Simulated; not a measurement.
# SnPb2Se6, PBEsol: a self-consistent calculation at fixed positions

Program: an electronic-structure code (development build), plane waves with its own PAW datasets. The cell is a known structure type with other elements put in, then strained and with its atoms displaced. It was generated, and needn't be a real material.

## Input

Lengths are in Å, energies in eV and positions fractional. Keys for the starting density, mixing and convergence are left out.

```yaml
crystal:
  lattice:
    - [-0.013592, 5.200318, 5.163974]
    - [5.179521, -0.048084, 5.198466]
    - [5.027274, 5.082563, 0.104162]
  atoms:
    - { symbol: Sn, position: [0.994189, 0.998786, 0.007125] }
    - { symbol: Pb, position: [0.250644, 0.223835, 0.258317] }
    - { symbol: Pb, position: [0.763334, 0.748006, 0.754018] }
    - { symbol: Se, position: [0.756417, 0.24275, 0.244948] }
    - { symbol: Se, position: [0.248567, 0.764016, 0.233996] }
    - { symbol: Se, position: [0.2471, 0.763231, 0.733956] }
    - { symbol: Se, position: [0.752868, 0.23968, 0.764774] }
    - { symbol: Se, position: [0.265308, 0.262499, 0.72143] }
    - { symbol: Se, position: [0.749504, 0.773598, 0.236197] }
kpoints:
  mp_grid: { grid: [3, 3, 3], shift: [0.0, 0.0, 0.0] }
magnetization:
  spin_polarized: false
scf:
  occupations: { method: fermi_dirac }
  lower_state_search: "off"
hamiltonian:
  pseudopotentials: { kind: paw }
  xc: pbesol
basis:
  ecutwfc: 420
```

## Result

- Free energy: -62002.9714 eV per cell, -6889.2190 eV per atom (its zero depends on the PAW datasets)
- Energy extrapolated to zero smearing: -62002.8545 eV per cell
- Valence electrons: 138
- k-points at the start of the run: 14
- Spin: not polarised

Electrons near each atom are the smooth valence density's integral over a sphere (radii in Å: Sn 1.40, Pb 1.40, Se 1.40). The spheres may overlap, only waves up to 11 Å⁻¹ are summed, and the values aren't ionic charges.

| Atom | Electrons |
|---|---|
| Sn 1 | 12.65 |
| Pb 2 | 11.67 |
| Pb 3 | 11.67 |
| Se 4 | 14.82 |
| Se 5 | 14.82 |
| Se 6 | 14.76 |
| Se 7 | 14.81 |
| Se 8 | 14.69 |
| Se 9 | 14.88 |

Long-wave Fourier components of the smooth valence density, as its integral over the cell times exp(-iG·r), in electrons:

| h k l | d, Å | Re | Im |
|---|---|---|---|
| 0 1 0 | 6.019 | 18.6 | 0.08 |
| 1 0 0 | 5.964 | 12.5 | 0.46 |
| 1 1 1 | 5.944 | 11.3 | -0.04 |
| 0 0 1 | 5.785 | 11.8 | -0.77 |
| 1 0 1 | 5.163 | 17.3 | 5.63 |
| 1 1 0 | 5.127 | 17.7 | 2.65 |
| 0 1 1 | 5.107 | 17.3 | -2.46 |
| 1 -1 0 | 3.691 | 2.58 | -0.81 |
| 1 2 1 | 3.669 | 2.60 | 4.09 |
| 2 1 1 | 3.664 | 2.48 | 2.47 |
| 0 1 -1 | 3.613 | 3.17 | 6.92 |
| 1 1 2 | 3.573 | 2.43 | -0.73 |
| 1 0 -1 | 3.570 | 2.81 | 6.59 |
| 2 0 1 | 3.141 | 5.55 | 0.50 |

This state isn't known to be the ground state.
